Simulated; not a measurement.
# KIr4Te8, r2SCAN: a self-consistent calculation at fixed positions

Program: an electronic-structure code (development build), plane waves with its own PAW datasets. The cell is a known structure type with other elements put in, then strained and with its atoms displaced. It was generated, and needn't be a real material.

## Input

Lengths are in Å, energies in eV and positions fractional. Keys for the starting density, mixing and convergence are left out.

```yaml
crystal:
  lattice:
    - [-0.001226, 0.098555, 4.211217]
    - [6.68453, -6.714585, 1.946426]
    - [6.548229, 6.577058, -1.950339]
  atoms:
    - { symbol: K, position: [0.569795, 0.009852, 0.018696] }
    - { symbol: Ir, position: [0.167285, 0.194632, 0.538947] }
    - { symbol: Ir, position: [0.379978, 0.483786, 0.204286] }
    - { symbol: Ir, position: [0.886127, 0.801537, 0.489976] }
    - { symbol: Ir, position: [0.648328, 0.511734, 0.829297] }
    - { symbol: Te, position: [0.544694, 0.299484, 0.391358] }
    - { symbol: Te, position: [0.839959, 0.574506, 0.308839] }
    - { symbol: Te, position: [0.410583, 0.691576, 0.596287] }
    - { symbol: Te, position: [0.147715, 0.396235, 0.706495] }
    - { symbol: Te, position: [0.812075, 0.055294, 0.645606] }
    - { symbol: Te, position: [0.875116, 0.356127, 0.054455] }
    - { symbol: Te, position: [0.186736, 0.941485, 0.355706] }
    - { symbol: Te, position: [0.117262, 0.646229, 0.930336] }
kpoints:
  mp_grid: { grid: [5, 2, 2], shift: [0.5, 0.5, 0.0] }
magnetization:
  spin_polarized: false
scf:
  occupations: { method: fermi_dirac }
  lower_state_search: "off"
hamiltonian:
  pseudopotentials: { kind: paw }
  xc: r2scan
basis:
  ecutwfc: 500
```

## Result

- Free energy: -105297.2203 eV per cell, -8099.7862 eV per atom (its zero depends on the PAW datasets)
- Energy extrapolated to zero smearing: -105297.0957 eV per cell
- Valence electrons: 205
- k-points at the start of the run: 10
- Spin: not polarised

Electrons near each atom are the smooth valence density's integral over a sphere (radii in Å: K 1.40, Ir 1.40, Te 1.40). The spheres may overlap, only waves up to 11 Å⁻¹ are summed, and the values aren't ionic charges.

| Atom | Electrons |
|---|---|
| K 1 | 7.78 |
| Ir 2 | 16.11 |
| Ir 3 | 16.29 |
| Ir 4 | 16.18 |
| Ir 5 | 16.16 |
| Te 6 | 14.22 |
| Te 7 | 14.37 |
| Te 8 | 14.30 |
| Te 9 | 14.27 |
| Te 10 | 14.13 |
| Te 11 | 14.15 |
| Te 12 | 14.11 |
| Te 13 | 14.15 |

Long-wave Fourier components of the smooth valence density, as its integral over the cell times exp(-iG·r), in electrons:

| h k l | d, Å | Re | Im |
|---|---|---|---|
| 0 1 0 | 9.505 | -38.7 | -3.02 |
| 0 0 1 | 9.311 | -35.3 | 1.53 |
| 0 1 -1 | 6.689 | -30.3 | -3.18 |
| 0 1 1 | 6.615 | -31.4 | -0.30 |
| 0 2 0 | 4.753 | 16.0 | 0.77 |
| 0 0 2 | 4.656 | 11.5 | 2.02 |
| 0 2 -1 | 4.252 | 14.0 | 7.00 |
| 0 2 1 | 4.214 | 46.8 | -4.87 |
| 0 1 -2 | 4.199 | 45.1 | 13.7 |
| 0 1 2 | 4.163 | 13.3 | -5.25 |
| 1 0 0 | 4.069 | 11.4 | -0.53 |
| 1 1 0 | 4.010 | 9.55 | 4.13 |
| 1 0 -1 | 4.010 | -3.57 | 2.63 |
| 1 1 -1 | 3.961 | -1.79 | 0.90 |

This state isn't known to be the ground state.
